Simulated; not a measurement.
# Sn7Ce3Ni2, a composed functional: a self-consistent calculation at fixed positions

Program: an electronic-structure code (development build), plane waves with its own PAW datasets. The cell is strained, with displaced atoms. It was generated, and needn't be a real material.

## Input

Lengths are in Å, energies in eV and positions fractional. Keys for the starting density, mixing and convergence are left out.

```yaml
crystal:
  lattice:
    - [4.544361, 0.018464, 0.002312]
    - [2.216951, -13.529464, -0.099739]
    - [-0.002312, -0.03373, -4.491559]
  atoms:
    - { symbol: Sn, position: [0.131179, 0.815001, 0.443535] }
    - { symbol: Sn, position: [0.943583, 0.182912, 0.459126] }
    - { symbol: Sn, position: [0.037787, 0.010299, 0.998073] }
    - { symbol: Ce, position: [0.426916, 0.016222, 0.481539] }
    - { symbol: Ce, position: [0.119654, 0.622101, 0.918354] }
    - { symbol: Ce, position: [0.813162, 0.367671, 0.010172] }
    - { symbol: Ni, position: [0.338699, 0.250636, 0.51928] }
    - { symbol: Ni, position: [0.661904, 0.742373, 0.471048] }
    - { symbol: Sn, position: [0.396781, 0.171956, 0.923401] }
    - { symbol: Sn, position: [0.573162, 0.825659, 0.991552] }
    - { symbol: Sn, position: [0.306398, 0.431264, 0.462578] }
    - { symbol: Sn, position: [0.663468, 0.564388, 0.494443] }
kpoints:
  mp_grid: { grid: [4, 2, 4], shift: [0.0, 0.0, 0.0] }
magnetization:
  spin_polarized: false
scf:
  occupations: { method: gaussian, width: 0.0501 }
  lower_state_search: "off"
hamiltonian:
  pseudopotentials: { kind: paw }
  xc:
    exchange: { pbe: { weight: 1.0, kappa: 1.26, mu: 0.2466 } }
    correlation: { pbe: { weight: 1.0, beta: 0.0878 } }
basis:
  ecutwfc: 420
```

## Result

- Free energy: -73842.8409 eV per cell, -6153.5701 eV per atom (its zero depends on the PAW datasets)
- Energy extrapolated to zero smearing: -73842.8250 eV per cell
- Valence electrons: 170
- k-points at the start of the run: 20
- Spin: not polarised

Electrons near each atom are the smooth valence density's integral over a sphere (radii in Å: Sn 1.40, Ce 1.40, Ni 1.38). The spheres may overlap, only waves up to 11 Å⁻¹ are summed, and the values aren't ionic charges.

| Atom | Electrons |
|---|---|
| Sn 1 | 12.38 |
| Sn 2 | 12.61 |
| Sn 3 | 12.37 |
| Ce 4 | 9.57 |
| Ce 5 | 9.32 |
| Ce 6 | 9.31 |
| Ni 7 | 18.39 |
| Ni 8 | 17.95 |
| Sn 9 | 12.69 |
| Sn 10 | 12.36 |
| Sn 11 | 12.47 |
| Sn 12 | 12.48 |

Long-wave Fourier components of the smooth valence density, as the integral over the cell of the density times exp(-iG·r), in electrons:

| h k l | d, Å | Re | Im |
|---|---|---|---|
| 0 1 0 | 13.537 | 6.81 | -2.74 |
| 0 2 0 | 6.769 | -26.7 | -5.06 |
| 0 3 0 | 4.512 | -16.8 | -4.29 |
| 0 0 1 | 4.491 | -35.3 | -2.22 |
| 1 0 0 | 4.487 | -14.7 | -10.8 |
| 1 1 0 | 4.476 | -20.6 | -11.6 |
| 0 1 1 | 4.282 | 20.1 | 0.49 |
| 0 1 -1 | 4.244 | 8.95 | 1.02 |
| 1 -1 0 | 4.072 | 31.0 | -6.36 |
| 1 2 0 | 4.046 | 15.0 | -6.06 |
| 0 2 1 | 3.768 | 30.4 | 3.02 |
| 0 2 -1 | 3.717 | 13.5 | 3.16 |
| 1 -2 0 | 3.495 | 9.60 | 0.59 |
| 1 3 0 | 3.467 | 22.8 | 4.05 |

This state isn't known to be the ground state. Spin polarisation was switched off, and a magnetic state may lie much lower.
